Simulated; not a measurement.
# Ba2B2O6Mg, a composed functional: a self-consistent calculation at fixed positions

Program: an electronic-structure code (development build), plane waves with its own PAW datasets. The cell is strained, with displaced atoms. It was generated, and needn't be a real material.

## Input

Lengths are in Å, energies in eV and positions fractional. Keys for the starting density, mixing and convergence are left out.

```yaml
crystal:
  lattice:
    - [2.697782, 4.652931, 0.065193]
    - [-2.640578, 4.619904, 0.043133]
    - [0.003667, -3.026487, 5.500999]
  atoms:
    - { symbol: Ba, position: [0.194991, 0.263906, 0.673477] }
    - { symbol: Ba, position: [0.767949, 0.796098, 0.312687] }
    - { symbol: B, position: [0.384221, 0.420401, 0.220147] }
    - { symbol: B, position: [0.600075, 0.556949, 0.759614] }
    - { symbol: O, position: [0.270666, 0.693289, 0.214649] }
    - { symbol: O, position: [0.253704, 0.246229, 0.247711] }
    - { symbol: O, position: [0.680376, 0.278808, 0.240061] }
    - { symbol: O, position: [0.761604, 0.273432, 0.771065] }
    - { symbol: O, position: [0.295112, 0.730215, 0.757459] }
    - { symbol: O, position: [0.729864, 0.729986, 0.772] }
    - { symbol: Mg, position: [0.000146, 0.995747, 0.022346] }
kpoints:
  mp_grid: { grid: [4, 4, 3], shift: [0.5, 0.0, 0.0] }
magnetization:
  spin_polarized: false
scf:
  occupations: { method: fermi_dirac }
  lower_state_search: "off"
hamiltonian:
  pseudopotentials: { kind: paw }
  xc: { exchange: { slater: 0.58, b88: 0.42 }, correlation: pbe }
basis:
  ecutwfc: 420
```

## Result

- Free energy: -17205.3663 eV per cell, -1564.1242 eV per atom (its zero depends on the PAW datasets)
- Energy extrapolated to zero smearing: -17205.3663 eV per cell
- Valence electrons: 72
- k-points at the start of the run: 24
- Spin: not polarised

Electrons near each atom are the smooth valence density's integral over a sphere (radii in Å: Ba 1.40, B 1.15, O 0.95, Mg 1.40). The spheres may overlap, only waves up to 11 Å⁻¹ are summed, and the values aren't ionic charges.

| Atom | Electrons |
|---|---|
| Ba 1 | 7.43 |
| Ba 2 | 7.42 |
| B 3 | 5.54 |
| B 4 | 5.49 |
| O 5 | 5.95 |
| O 6 | 5.75 |
| O 7 | 5.87 |
| O 8 | 5.88 |
| O 9 | 5.78 |
| O 10 | 5.84 |
| Mg 11 | 9.41 |

Long-wave Fourier components of the smooth valence density, as the integral over the cell of the density times exp(-iG·r), in electrons:

| h k l | d, Å | Re | Im |
|---|---|---|---|
| 0 0 1 | 5.536 | 6.67 | -1.32 |
| 1 0 0 | 4.500 | 3.05 | -0.14 |
| 0 1 0 | 4.440 | 1.10 | -0.51 |
| 1 1 -1 | 4.438 | 1.96 | 0.55 |
| 1 1 0 | 4.088 | 9.47 | 0.34 |
| 1 0 -1 | 4.026 | 9.70 | -0.66 |
| 0 1 -1 | 4.017 | 9.26 | 4.05 |
| 1 0 1 | 3.126 | 1.14 | 1.05 |
| 0 1 1 | 3.090 | 1.92 | -0.53 |
| 1 1 -2 | 3.058 | 1.63 | 3.89 |
| 0 0 2 | 2.768 | -24.2 | -2.32 |
| 1 1 1 | 2.730 | 18.6 | -0.31 |
| 2 1 -1 | 2.689 | 7.08 | -2.69 |
| 0 1 -2 | 2.687 | 15.1 | 1.16 |

This state isn't known to be the ground state.
